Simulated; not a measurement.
# Ca4Bi2, PBE: a self-consistent calculation at fixed positions

Program: an electronic-structure code (development build), plane waves with its own PAW datasets. The cell matches entry 9008354 of the Crystallography Open Database, at 0.988 times its volume per atom.

## Input

Lengths are in Å, energies in eV and positions fractional. Keys for the starting density, mixing and convergence are left out.

```yaml
crystal:
  lattice:
    - [0.0, 4.700956, 0.0]
    - [4.700956, 0.0, 0.0]
    - [2.350478, 2.350478, -8.236632]
  atoms:
    - { symbol: Ca, position: [0.5, 0.0, 0.0] }
    - { symbol: Ca, position: [0.0, 0.5, 0.0] }
    - { symbol: Ca, position: [0.334, 0.334, 0.332] }
    - { symbol: Ca, position: [0.666, 0.666, 0.668] }
    - { symbol: Bi, position: [0.14, 0.14, 0.72] }
    - { symbol: Bi, position: [0.86, 0.86, 0.28] }
kpoints:
  mp_grid: { grid: [4, 4, 3], shift: [0.5, 0.5, 0.5] }
magnetization:
  spin_polarized: false
scf:
  occupations: { method: fermi_dirac }
  lower_state_search: "off"
hamiltonian:
  pseudopotentials: { kind: paw }
  xc: pbe
basis:
  ecutwfc: 420
```

## Result

- Free energy: -32064.9604 eV per cell, -5344.1601 eV per atom (its zero depends on the PAW datasets)
- Energy extrapolated to zero smearing: -32064.9384 eV per cell
- Valence electrons: 70
- k-points at the start of the run: 16
- Spin: not polarised

Electrons near each atom are the smooth valence density's integral over a sphere (radii in Å: Ca 1.40, Bi 1.40). The spheres may overlap, only waves up to 11 Å⁻¹ are summed, and the values aren't ionic charges.

| Atom | Electrons |
|---|---|
| Ca 1 | 8.51 |
| Ca 2 | 8.51 |
| Ca 3 | 8.41 |
| Ca 4 | 8.41 |
| Bi 5 | 13.04 |
| Bi 6 | 13.04 |

Long-wave Fourier components of the smooth valence density, as its integral over the cell times exp(-iG·r), in electrons:

| h k l | d, Å | Re | Im |
|---|---|---|---|
| 0 0 1 | 8.237 | 4.10 | 0.00 |
| 0 1 0 | 4.521 | 6.70 | 0.00 |
| 0 1 1 | 4.521 | 6.70 | 0.00 |
| 1 0 0 | 4.521 | 6.70 | 0.00 |
| 1 0 1 | 4.521 | 6.70 | 0.00 |
| 0 0 2 | 4.118 | -12.7 | 0.00 |
| 0 1 2 | 3.571 | -3.94 | 0.00 |
| 0 1 -1 | 3.571 | -3.94 | 0.00 |
| 1 0 2 | 3.571 | -3.94 | 0.00 |
| 1 0 -1 | 3.571 | -3.94 | 0.00 |
| 1 1 1 | 3.324 | 17.7 | 0.00 |
| 1 -1 0 | 3.324 | 17.7 | 0.00 |
| 1 1 0 | 3.083 | -20.0 | 0.00 |
| 1 1 2 | 3.083 | -20.0 | 0.00 |

This state isn't known to be the ground state.
